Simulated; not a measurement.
# Ni2Ca2S2Cu2, r2SCAN with spin-orbit coupling: a self-consistent calculation at fixed positions

Program: an electronic-structure code (development build), plane waves with its own PAW datasets. The cell is a known structure type with other elements put in, at an estimated volume. It was generated, and needn't be a real material.

## Input

Lengths are in Å, energies in eV and positions fractional. Keys for the starting density, mixing and convergence are left out.

```yaml
crystal:
  lattice:
    - [1.930414, 3.343574, 0.0]
    - [-1.930414, 3.343574, 0.0]
    - [0.0, 0.0, 11.678491]
  atoms:
    - { symbol: Ni, position: [0.0, 0.0, 0.44016], spin: 2, spin_axis: [0.0, 0.0, 1.0] }
    - { symbol: Ni, position: [0.0, 0.0, 0.94016], spin: -2, spin_axis: [0.0, 0.0, 1.0] }
    - { symbol: Ca, position: [0.33333, 0.33334, 0.70707] }
    - { symbol: Ca, position: [0.66667, 0.66666, 0.20707] }
    - { symbol: S, position: [0.66667, 0.66666, 0.52821] }
    - { symbol: S, position: [0.33333, 0.33334, 0.02821] }
    - { symbol: Cu, position: [0.0, 0.0, 0.2756], spin: 1, spin_axis: [0.0, 0.0, 1.0] }
    - { symbol: Cu, position: [0.0, 0.0, 0.7756], spin: -1, spin_axis: [0.0, 0.0, 1.0] }
kpoints:
  mp_grid: { grid: [5, 5, 2], shift: [0.0, 0.0, 0.0] }
magnetization:
  noncollinear: true
  spin_orbit: true
scf:
  occupations: { method: fermi_dirac }
hamiltonian:
  pseudopotentials: { kind: paw_fr }
  xc: r2scan
basis:
  ecutwfc: 500
```

## Result

- Free energy: -30396.6262 eV per cell, -3799.5783 eV per atom (its zero depends on the PAW datasets)
- Energy extrapolated to zero smearing: -30396.5658 eV per cell
- Valence electrons: 106
- k-points at the start of the run: 14
- Spin: spinor wavefunctions
- Total spin moment of the cell: about (0.0, 0.0, 0.0) μB

Electrons near each atom are the smooth valence density's integral over a sphere (radii in Å: Ni 1.38, Ca 1.40, S 1.32, Cu 1.40). The spheres may overlap, only waves up to 11 Å⁻¹ are summed, and the values aren't ionic charges. The spin moments are the program's own, under a smooth weight round each atom that overlaps its neighbours', so an atom can show some of a neighbour's spin and they needn't add up to the total.

| Atom | Electrons | Spin moment (x, y, z), μB |
|---|---|---|
| Ni 1 | 17.86 | 0.00, 0.00, 0.92 |
| Ni 2 | 17.86 | 0.00, 0.00, -0.92 |
| Ca 3 | 8.75 | 0.00, 0.00, 0.04 |
| Ca 4 | 8.75 | 0.00, 0.00, -0.04 |
| S 5 | 5.34 | 0.00, 0.00, 0.13 |
| S 6 | 5.34 | 0.00, 0.00, -0.13 |
| Cu 7 | 19.35 | 0.00, 0.00, 0.05 |
| Cu 8 | 19.35 | 0.00, 0.00, -0.05 |

Long-wave Fourier components of the smooth valence density, as its integral over the cell times exp(-iG·r), in electrons:

| h k l | d, Å | Re | Im |
|---|---|---|---|
| 0 0 2 | 5.839 | -14.1 | 22.0 |
| 1 1 0 | 3.344 | 49.8 | 0.00 |
| 0 1 0 | 3.344 | 49.8 | 0.00 |
| 1 0 0 | 3.344 | 49.8 | 0.00 |
| 1 1 1 | 3.214 | -8.92 | 2.27 |
| 1 1 -1 | 3.214 | 8.92 | 2.27 |
| 0 1 1 | 3.214 | 8.92 | -2.27 |
| 0 1 -1 | 3.214 | -8.92 | -2.27 |
| 1 0 1 | 3.214 | 8.92 | -2.27 |
| 1 0 -1 | 3.214 | -8.92 | -2.27 |
| 0 0 4 | 2.920 | 33.7 | 15.8 |
| 1 1 2 | 2.902 | -5.49 | 31.0 |
| 1 1 -2 | 2.902 | -5.49 | -31.0 |
| 0 1 2 | 2.902 | -5.49 | 31.0 |

This state isn't known to be the ground state.
